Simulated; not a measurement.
# K3Rh3Sb2, r2SCAN: a self-consistent calculation at fixed positions

Program: an electronic-structure code (development build), plane waves with its own PAW datasets. The cell is a known structure type with other elements put in, then strained and with its atoms displaced. It was generated, and needn't be a real material.

## Input

Lengths are in Å, energies in eV and positions fractional. Keys for the starting density, mixing and convergence are left out.

```yaml
crystal:
  lattice:
    - [6.027707, 0.064167, -0.035531]
    - [-2.958283, 5.273277, 0.031093]
    - [-3.036452, 1.754181, 7.169079]
  atoms:
    - { symbol: K, position: [0.550118, 0.559278, 0.503927] }
    - { symbol: Rh, position: [0.482336, 0.96621, 0.989156] }
    - { symbol: Rh, position: [0.987687, 0.511478, 0.982317] }
    - { symbol: Rh, position: [0.473329, 0.496601, 0.976173] }
    - { symbol: Sb, position: [0.252808, 0.725574, 0.72254] }
    - { symbol: Sb, position: [0.749265, 0.228057, 0.283272] }
    - { symbol: K, position: [0.046753, 0.913355, 0.209918] }
    - { symbol: K, position: [0.895329, 0.061069, 0.767554] }
kpoints:
  mp_grid: { grid: [4, 4, 3], shift: [0.0, 0.5, 0.5] }
magnetization:
  spin_polarized: false
scf:
  occupations: { method: fermi_dirac }
  lower_state_search: "off"
hamiltonian:
  pseudopotentials: { kind: paw }
  xc: r2scan
basis:
  ecutwfc: 500
```

## Result

- Free energy: -36871.3658 eV per cell, -4608.9207 eV per atom (its zero depends on the PAW datasets)
- Energy extrapolated to zero smearing: -36871.2339 eV per cell
- Valence electrons: 108
- k-points at the start of the run: 24
- Spin: not polarised

Electrons near each atom are the smooth valence density's integral over a sphere (radii in Å: K 1.40, Rh 1.40, Sb 1.40). The spheres may overlap, only waves up to 11 Å⁻¹ are summed, and the values aren't ionic charges.

| Atom | Electrons |
|---|---|
| K 1 | 7.82 |
| Rh 2 | 16.03 |
| Rh 3 | 16.00 |
| Rh 4 | 16.23 |
| Sb 5 | 13.40 |
| Sb 6 | 13.11 |
| K 7 | 7.87 |
| K 8 | 7.89 |

Long-wave Fourier components of the smooth valence density, as its integral over the cell times exp(-iG·r), in electrons:

| h k l | d, Å | Re | Im |
|---|---|---|---|
| 0 0 1 | 7.146 | 36.5 | 5.59 |
| 0 1 0 | 5.143 | -8.85 | 7.32 |
| 1 0 0 | 5.125 | -8.78 | 1.56 |
| 1 -1 -1 | 5.062 | -3.46 | 0.94 |
| 0 1 1 | 4.764 | -23.0 | -3.39 |
| 1 0 -1 | 4.757 | -22.5 | -2.62 |
| 1 -1 0 | 4.651 | -22.4 | 6.15 |
| 0 1 -1 | 3.760 | 10.2 | 7.07 |
| 1 -1 -2 | 3.753 | 9.52 | 0.56 |
| 1 0 1 | 3.750 | 10.9 | -7.22 |
| 0 0 2 | 3.573 | 11.7 | 6.93 |
| 1 0 -2 | 3.343 | -16.7 | 1.53 |
| 0 1 2 | 3.343 | -16.4 | 0.05 |
| 1 -1 1 | 3.286 | -21.0 | -1.16 |

This state isn't known to be the ground state.
